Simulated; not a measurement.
# DyV2O8K3, a composed functional: a self-consistent calculation at fixed positions

Program: an electronic-structure code (development build), plane waves with its own PAW datasets. The cell matches entry 4331325 of the Crystallography Open Database, at 1.000 times its volume per atom.

## Input

Lengths are in Å, energies in eV and positions fractional. Keys for the starting density, mixing and convergence are left out.

```yaml
crystal:
  lattice:
    - [5.9016, 0.0, 0.0]
    - [-2.9508, 5.11094, 0.0]
    - [0.0, 0.0, 7.6047]
  atoms:
    - { symbol: Dy, position: [0.0, 0.0, 0.5] }
    - { symbol: V, position: [0.6667, 0.3333, 0.748] }
    - { symbol: V, position: [0.3333, 0.6667, 0.252] }
    - { symbol: O, position: [0.6667, 0.3333, 0.96] }
    - { symbol: O, position: [0.3333, 0.6667, 0.04] }
    - { symbol: O, position: [0.349, 0.1744, 0.676] }
    - { symbol: O, position: [0.8256, 0.1746, 0.676] }
    - { symbol: O, position: [0.8254, 0.651, 0.676] }
    - { symbol: O, position: [0.1744, 0.349, 0.324] }
    - { symbol: O, position: [0.1746, 0.8256, 0.324] }
    - { symbol: O, position: [0.651, 0.8254, 0.324] }
    - { symbol: K, position: [0.6667, 0.3333, 0.2931] }
    - { symbol: K, position: [0.3333, 0.6667, 0.7069] }
    - { symbol: K, position: [0.0, 0.0, 0.0] }
kpoints:
  mp_grid: { grid: [4, 4, 3], shift: [0.0, 0.0, 0.5] }
magnetization:
  spin_polarized: false
scf:
  occupations: { method: fermi_dirac }
  lower_state_search: "off"
hamiltonian:
  pseudopotentials: { kind: paw }
  xc: { exchange: { rpbe: 0.7, slater: 0.3 }, correlation: pbe }
basis:
  ecutwfc: 420
```

## Result

- Free energy: -25389.8963 eV per cell, -1813.5640 eV per atom (its zero depends on the PAW datasets)
- Energy extrapolated to zero smearing: -25389.4601 eV per cell
- Valence electrons: 121
- k-points at the start of the run: 17
- Spin: not polarised

Electrons near each atom are the smooth valence density's integral over a sphere (radii in Å: Dy 1.40, V 1.40, O 0.95, K 1.40). The spheres may overlap, only waves up to 11 Å⁻¹ are summed, and the values aren't ionic charges.

| Atom | Electrons |
|---|---|
| Dy 1 | 18.07 |
| V 2 | 15.27 |
| V 3 | 15.27 |
| O 4 | 5.74 |
| O 5 | 5.74 |
| O 6 | 5.74 |
| O 7 | 5.74 |
| O 8 | 5.74 |
| O 9 | 5.74 |
| O 10 | 5.74 |
| O 11 | 5.74 |
| K 12 | 7.86 |
| K 13 | 7.86 |
| K 14 | 7.79 |

Long-wave Fourier components of the smooth valence density, as its integral over the cell times exp(-iG·r), in electrons:

| h k l | d, Å | Re | Im |
|---|---|---|---|
| 0 0 1 | 7.605 | -19.1 | 0.00 |
| 0 1 0 | 5.111 | 3.88 | 0.00 |
| 1 0 0 | 5.111 | 3.88 | 0.00 |
| 1 -1 0 | 5.111 | 3.86 | 0.00 |
| 0 1 1 | 4.242 | 4.15 | 0.00 |
| 0 1 -1 | 4.242 | -31.6 | 0.00 |
| 1 0 1 | 4.242 | -31.6 | 0.00 |
| 1 0 -1 | 4.242 | 4.15 | 0.00 |
| 1 -1 1 | 4.242 | 4.15 | 0.00 |
| 1 -1 -1 | 4.242 | -31.6 | 0.00 |
| 0 0 2 | 3.802 | -18.0 | 0.00 |
| 0 1 2 | 3.051 | 25.7 | 0.00 |
| 0 1 -2 | 3.051 | 23.7 | 0.00 |
| 1 0 2 | 3.051 | 23.7 | 0.00 |

This state isn't known to be the ground state.
